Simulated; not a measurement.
# Lu2Si2AlY2, r2SCAN: a self-consistent calculation at fixed positions

Program: an electronic-structure code (development build), plane waves with its own PAW datasets. The cell is a stack of two films. It was generated, and needn't be a real material.

## Input

Lengths are in Å, energies in eV and positions fractional. Keys for the starting density, mixing and convergence are left out.

```yaml
crystal:
  lattice:
    - [3.748499, 0.004271, -0.025161]
    - [0.006412, 5.644661, -0.013822]
    - [-0.051693, -0.018916, 7.615677]
  atoms:
    - { symbol: Lu, position: [0.329176, 0.056949, 0.32092] }
    - { symbol: Lu, position: [0.802115, 0.563571, 0.41841] }
    - { symbol: Si, position: [0.798068, 0.286746, 0.109225] }
    - { symbol: Si, position: [0.817465, 0.855577, 0.113117] }
    - { symbol: Al, position: [0.335257, 0.559315, 0.118007] }
    - { symbol: "Y", position: [0.154856, 0.013772, 0.686663] }
    - { symbol: "Y", position: [0.638646, 0.511775, 0.83216] }
kpoints:
  mp_grid: { grid: [5, 3, 3], shift: [0.5, 0.5, 0.0] }
magnetization:
  spin_polarized: false
scf:
  occupations: { method: fermi_dirac }
  lower_state_search: "off"
hamiltonian:
  pseudopotentials: { kind: paw }
  xc: r2scan
basis:
  ecutwfc: 500
```

## Result

- Free energy: -39024.4188 eV per cell, -5574.9170 eV per atom (its zero depends on the PAW datasets)
- Energy extrapolated to zero smearing: -39024.3241 eV per cell
- Valence electrons: 83
- k-points at the start of the run: 23
- Spin: not polarised

Electrons near each atom are the smooth valence density's integral over a sphere (radii in Å: Lu 1.40, Si 1.40, Al 1.40, Y 1.40). The spheres may overlap, only waves up to 11 Å⁻¹ are summed, and the values aren't ionic charges.

| Atom | Electrons |
|---|---|
| Lu 1 | 23.09 |
| Lu 2 | 22.89 |
| Si 3 | 3.77 |
| Si 4 | 3.59 |
| Al 5 | 2.64 |
| Y 6 | 8.81 |
| Y 7 | 9.13 |

Long-wave Fourier components of the smooth valence density, as its integral over the cell times exp(-iG·r), in electrons:

| h k l | d, Å | Re | Im |
|---|---|---|---|
| 0 0 1 | 7.615 | -22.4 | -21.2 |
| 0 1 0 | 5.645 | -0.48 | 0.96 |
| 0 1 -1 | 4.545 | 3.52 | 4.21 |
| 0 1 1 | 4.524 | -1.22 | -10.8 |
| 0 0 2 | 3.808 | -9.27 | 27.8 |
| 1 0 0 | 3.748 | -2.86 | 3.51 |
| 1 0 -1 | 3.381 | 0.16 | -6.72 |
| 1 0 1 | 3.345 | -8.26 | 2.02 |
| 0 1 -2 | 3.164 | -18.1 | 17.1 |
| 0 1 2 | 3.149 | -21.6 | -2.17 |
| 1 1 0 | 3.126 | -18.0 | -32.9 |
| 1 -1 0 | 3.119 | 6.05 | -41.9 |
| 1 1 -1 | 2.906 | 24.5 | -5.53 |
| 1 -1 -1 | 2.895 | 16.7 | 14.5 |

This state isn't known to be the ground state.
